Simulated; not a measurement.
# YTl, a composed functional: a self-consistent calculation at fixed positions

Program: an electronic-structure code (development build), plane waves with its own PAW datasets. The cell is a known structure type with other elements put in, at an estimated volume. It was generated, and needn't be a real material.

## Input

Lengths are in Å, energies in eV and positions fractional. Keys for the starting density, mixing and convergence are left out.

```yaml
crystal:
  lattice:
    - [3.769803, 0.0, 0.0]
    - [0.0, 3.769803, 0.0]
    - [0.0, 0.0, 3.769803]
  atoms:
    - { symbol: "Y", position: [0.5, 0.5, 0.5] }
    - { symbol: Tl, position: [0.0, 0.0, 0.0] }
kpoints:
  mp_grid: { grid: [3, 3, 3], shift: [0, 0, 0] }
magnetization:
  spin_polarized: false
scf:
  occupations: { method: fermi_dirac }
hamiltonian:
  pseudopotentials: { kind: paw }
  xc: { preset: r2scan0, exx: 0.209 }
basis:
  ecutwfc: 500
```

## Result

The hybrid ran on the mesh above. Its free energy and density were then corrected to a 5×5×5 mesh, by adding the change that an r2SCAN run showed between the two meshes.

- Free energy: -15316.8400 eV per cell, -7658.4200 eV per atom (its zero depends on the PAW datasets)
- Valence electrons: 24
- k-points at the start of the run: 4
- Spin: not polarised

Electrons near each atom are the smooth valence density's integral over a sphere (radii in Å: Y 1.40, Tl 1.40). The spheres may overlap, only waves up to 11 Å⁻¹ are summed, and the values aren't ionic charges.

| Atom | Electrons |
|---|---|
| Y 1 | 8.70 |
| Tl 2 | 11.49 |

Long-wave Fourier components of the smooth valence density, as its integral over the cell times exp(-iG·r), in electrons:

| h k l | d, Å | Re | Im |
|---|---|---|---|
| 0 0 1 | 3.770 | 2.16 | 0.00 |
| 0 1 0 | 3.770 | 2.16 | 0.00 |
| 1 0 0 | 3.770 | 2.16 | 0.00 |
| 0 1 1 | 2.666 | 10.4 | 0.00 |
| 0 1 -1 | 2.666 | 10.4 | 0.00 |
| 1 0 1 | 2.666 | 10.4 | 0.00 |
| 1 0 -1 | 2.666 | 10.4 | 0.00 |
| 1 1 0 | 2.666 | 10.4 | 0.00 |
| 1 -1 0 | 2.666 | 10.4 | 0.00 |
| 1 1 1 | 2.176 | 0.95 | 0.00 |
| 1 1 -1 | 2.176 | 0.95 | 0.00 |
| 1 -1 1 | 2.176 | 0.95 | 0.00 |
| 1 -1 -1 | 2.176 | 0.95 | 0.00 |
| 0 0 2 | 1.885 | 5.88 | 0.00 |

This state isn't known to be the ground state.
